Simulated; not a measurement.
# Cs2Zr2Cu2Se6, a composed functional: a self-consistent calculation at fixed positions

Program: an electronic-structure code (development build), plane waves with its own PAW datasets. The cell is strained, with displaced atoms. It was generated, and needn't be a real material.

## Input

Lengths are in Å, energies in eV and positions fractional. Keys for the starting density, mixing and convergence are left out.

```yaml
crystal:
  lattice:
    - [3.762972, -0.110895, 0.131584]
    - [2.106528, -8.071873, -0.012905]
    - [-0.344383, -0.101495, -10.412798]
  atoms:
    - { symbol: Cs, position: [0.759658, 0.533045, 0.732414] }
    - { symbol: Cs, position: [0.277865, 0.468798, 0.240095] }
    - { symbol: Zr, position: [0.950083, 0.999654, 0.008661] }
    - { symbol: Zr, position: [0.035549, 0.009286, 0.485205] }
    - { symbol: Cu, position: [0.425723, 0.083649, 0.740696] }
    - { symbol: Cu, position: [0.510485, 0.919997, 0.266051] }
    - { symbol: Se, position: [0.402062, 0.221376, 0.944472] }
    - { symbol: Se, position: [0.606072, 0.775101, 0.454412] }
    - { symbol: Se, position: [0.561158, 0.772838, 0.038439] }
    - { symbol: Se, position: [0.369, 0.24782, 0.566111] }
    - { symbol: Se, position: [0.071644, 0.903388, 0.747971] }
    - { symbol: Se, position: [0.997286, 0.091437, 0.252675] }
kpoints:
  mp_grid: { grid: [5, 3, 2], shift: [0.5, 0.5, 0.5] }
magnetization:
  spin_polarized: false
scf:
  occupations: { method: fermi_dirac }
  lower_state_search: "off"
hamiltonian:
  pseudopotentials: { kind: paw }
  xc: { exchange: { slater: 0.44, rpbe: 0.56 }, correlation: pbe }
basis:
  ecutwfc: 420
```

## Result

- Free energy: -65078.8106 eV per cell, -5423.2342 eV per atom (its zero depends on the PAW datasets)
- Energy extrapolated to zero smearing: -65078.8027 eV per cell
- Valence electrons: 176
- k-points at the start of the run: 15
- Spin: not polarised

Electrons near each atom are the smooth valence density's integral over a sphere (radii in Å: Cs 1.40, Zr 1.40, Cu 1.40, Se 1.40). The spheres may overlap, only waves up to 11 Å⁻¹ are summed, and the values aren't ionic charges.

| Atom | Electrons |
|---|---|
| Cs 1 | 6.69 |
| Cs 2 | 6.69 |
| Zr 3 | 10.09 |
| Zr 4 | 10.03 |
| Cu 5 | 18.92 |
| Cu 6 | 19.09 |
| Se 7 | 15.21 |
| Se 8 | 15.22 |
| Se 9 | 15.11 |
| Se 10 | 15.15 |
| Se 11 | 15.20 |
| Se 12 | 15.56 |

Long-wave Fourier components of the smooth valence density, as its integral over the cell times exp(-iG·r), in electrons:

| h k l | d, Å | Re | Im |
|---|---|---|---|
| 0 0 1 | 10.393 | -3.20 | 1.93 |
| 0 1 0 | 8.005 | 70.7 | -0.56 |
| 0 1 1 | 6.412 | 16.4 | -1.85 |
| 0 1 -1 | 6.274 | -17.1 | 2.10 |
| 0 0 2 | 5.196 | -11.4 | -0.08 |
| 0 1 2 | 4.404 | -23.2 | 8.53 |
| 0 1 -2 | 4.314 | -14.7 | -2.11 |
| 0 2 0 | 4.002 | 1.04 | 1.72 |
| 0 2 1 | 3.764 | 9.56 | -8.67 |
| 0 2 -1 | 3.707 | -12.3 | 1.77 |
| 1 1 0 | 3.701 | -28.0 | -12.1 |
| 1 0 0 | 3.606 | -32.3 | -14.3 |
| 1 1 -1 | 3.558 | 23.6 | 8.19 |
| 1 0 -1 | 3.485 | -16.3 | 3.17 |

This state isn't known to be the ground state.
